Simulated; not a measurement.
# BeK4As2, a composed functional: a self-consistent calculation at fixed positions

Program: an electronic-structure code (development build), plane waves with its own PAW datasets. The cell is disordered. It was generated, and needn't be a real material.

## Input

Lengths are in Å, energies in eV and positions fractional. Keys for the starting density, mixing and convergence are left out.

```yaml
crystal:
  lattice:
    - [5.712767, -1.675838, 4.470318]
    - [0.195857, 6.839308, 0.337425]
    - [-1.723544, -0.732701, 5.31137]
  atoms:
    - { symbol: Be, position: [0.497952, 0.707214, 0.079043] }
    - { symbol: K, position: [0.749713, 0.068016, 0.428072] }
    - { symbol: K, position: [0.626665, 0.555333, 0.513419] }
    - { symbol: As, position: [0.071922, 0.459576, 0.225237] }
    - { symbol: As, position: [0.693114, 0.287656, 0.983698] }
    - { symbol: K, position: [0.969142, 0.733503, 0.866945] }
    - { symbol: K, position: [0.154371, 0.248519, 0.662289] }
kpoints:
  mp_grid: { grid: [3, 3, 4], shift: [0.5, 0.5, 0.0] }
magnetization:
  spin_polarized: false
scf:
  occupations: { method: fermi_dirac, width: 0.1296 }
  lower_state_search: "off"
hamiltonian:
  pseudopotentials: { kind: paw }
  xc: { exchange: pbe, correlation: pbe }
basis:
  ecutwfc: 420
```

## Result

- Free energy: -15953.7168 eV per cell, -2279.1024 eV per atom (its zero depends on the PAW datasets)
- Energy extrapolated to zero smearing: -15953.6020 eV per cell
- Valence electrons: 68
- k-points at the start of the run: 19
- Spin: not polarised

Electrons near each atom are the smooth valence density's integral over a sphere (radii in Å: Be 1.31, K 1.40, As 1.40). The spheres may overlap, only waves up to 11 Å⁻¹ are summed, and the values aren't ionic charges.

| Atom | Electrons |
|---|---|
| Be 1 | 1.13 |
| K 2 | 7.86 |
| K 3 | 7.87 |
| As 4 | 13.77 |
| As 5 | 13.75 |
| K 6 | 7.85 |
| K 7 | 7.85 |

Long-wave Fourier components of the smooth valence density, as its integral over the cell times exp(-iG·r), in electrons:

| h k l | d, Å | Re | Im |
|---|---|---|---|
| 1 0 0 | 6.864 | 12.6 | 15.4 |
| 0 1 0 | 6.743 | -18.2 | -16.2 |
| 0 0 1 | 5.250 | 4.01 | -3.61 |
| 1 -1 0 | 5.220 | -10.7 | 2.72 |
| 1 0 1 | 5.130 | 3.11 | 0.54 |
| 1 1 0 | 4.484 | -1.59 | 5.46 |
| 1 -1 1 | 4.400 | -3.64 | 1.35 |
| 0 1 -1 | 4.209 | -2.55 | -11.4 |
| 0 1 1 | 4.079 | -6.41 | 4.25 |
| 1 1 1 | 3.826 | 9.72 | 13.3 |
| 1 0 -1 | 3.603 | 3.68 | 6.81 |
| 2 0 1 | 3.489 | -1.44 | -2.07 |
| 2 0 0 | 3.432 | -3.52 | -24.6 |
| 0 2 0 | 3.372 | -3.88 | 0.81 |

This state isn't known to be the ground state.
